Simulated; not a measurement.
# K2OsCl6, PBE with spin-orbit coupling: a self-consistent calculation at fixed positions

Program: an electronic-structure code (development build), plane waves with its own PAW datasets. The cell is a known structure type with other elements put in, at an estimated volume. It was generated, and needn't be a real material.

## Input

Lengths are in Å, energies in eV and positions fractional. Keys for the starting density, mixing and convergence are left out.

```yaml
crystal:
  lattice:
    - [0.0, 5.026373, 5.026373]
    - [5.026373, 0.0, 5.026373]
    - [5.026373, 5.026373, 0.0]
  atoms:
    - { symbol: K, position: [0.25, 0.25, 0.25] }
    - { symbol: K, position: [0.75, 0.75, 0.75] }
    - { symbol: Os, position: [0.0, 0.0, 0.0] }
    - { symbol: Cl, position: [0.756, 0.244, 0.244] }
    - { symbol: Cl, position: [0.244, 0.756, 0.244] }
    - { symbol: Cl, position: [0.244, 0.756, 0.756] }
    - { symbol: Cl, position: [0.756, 0.244, 0.756] }
    - { symbol: Cl, position: [0.244, 0.244, 0.756] }
    - { symbol: Cl, position: [0.756, 0.756, 0.244] }
kpoints:
  mp_grid: { grid: [3, 3, 3], shift: [0.0, 0.0, 0.0] }
magnetization:
  noncollinear: true
  spin_orbit: true
scf:
  occupations: { method: fermi_dirac, width: 0.0795 }
hamiltonian:
  pseudopotentials: { kind: paw_fr }
  xc: pbe
basis:
  ecutwfc: 420
```

## Result

- Free energy: -20976.7604 eV per cell, -2330.7512 eV per atom (its zero depends on the PAW datasets)
- Energy extrapolated to zero smearing: -20976.7221 eV per cell
- Valence electrons: 76
- k-points at the start of the run: 4
- Spin: spinor wavefunctions, with every site's spin moment under 0.01 μB

Electrons near each atom are the smooth valence density's integral over a sphere (radii in Å: K 1.40, Os 1.40, Cl 1.28). The spheres may overlap, only waves up to 11 Å⁻¹ are summed, and the values aren't ionic charges.

| Atom | Electrons |
|---|---|
| K 1 | 7.77 |
| K 2 | 7.77 |
| Os 3 | 14.46 |
| Cl 4 | 6.18 |
| Cl 5 | 6.18 |
| Cl 6 | 6.18 |
| Cl 7 | 6.18 |
| Cl 8 | 6.18 |
| Cl 9 | 6.18 |

Long-wave Fourier components of the smooth valence density, as its integral over the cell times exp(-iG·r), in electrons:

| h k l | d, Å | Re | Im |
|---|---|---|---|
| 0 0 1 | 5.804 | 14.7 | 0.00 |
| 0 1 0 | 5.804 | 14.7 | 0.00 |
| 1 0 0 | 5.804 | 14.7 | 0.00 |
| 1 1 1 | 5.804 | 14.7 | 0.00 |
| 0 1 1 | 5.026 | 9.80 | 0.00 |
| 1 0 1 | 5.026 | 9.80 | 0.00 |
| 1 1 0 | 5.026 | 9.80 | 0.00 |
| 0 1 -1 | 3.554 | 13.2 | 0.00 |
| 1 0 -1 | 3.554 | 13.2 | 0.00 |
| 1 1 2 | 3.554 | 13.2 | 0.00 |
| 1 -1 0 | 3.554 | 13.2 | 0.00 |
| 1 2 1 | 3.554 | 13.2 | 0.00 |
| 2 1 1 | 3.554 | 13.2 | 0.00 |
| 0 1 2 | 3.031 | 8.75 | 0.00 |

A later search on this cell and these settings reached a state 8.2 meV per atom lower, so the state above isn't the ground state.
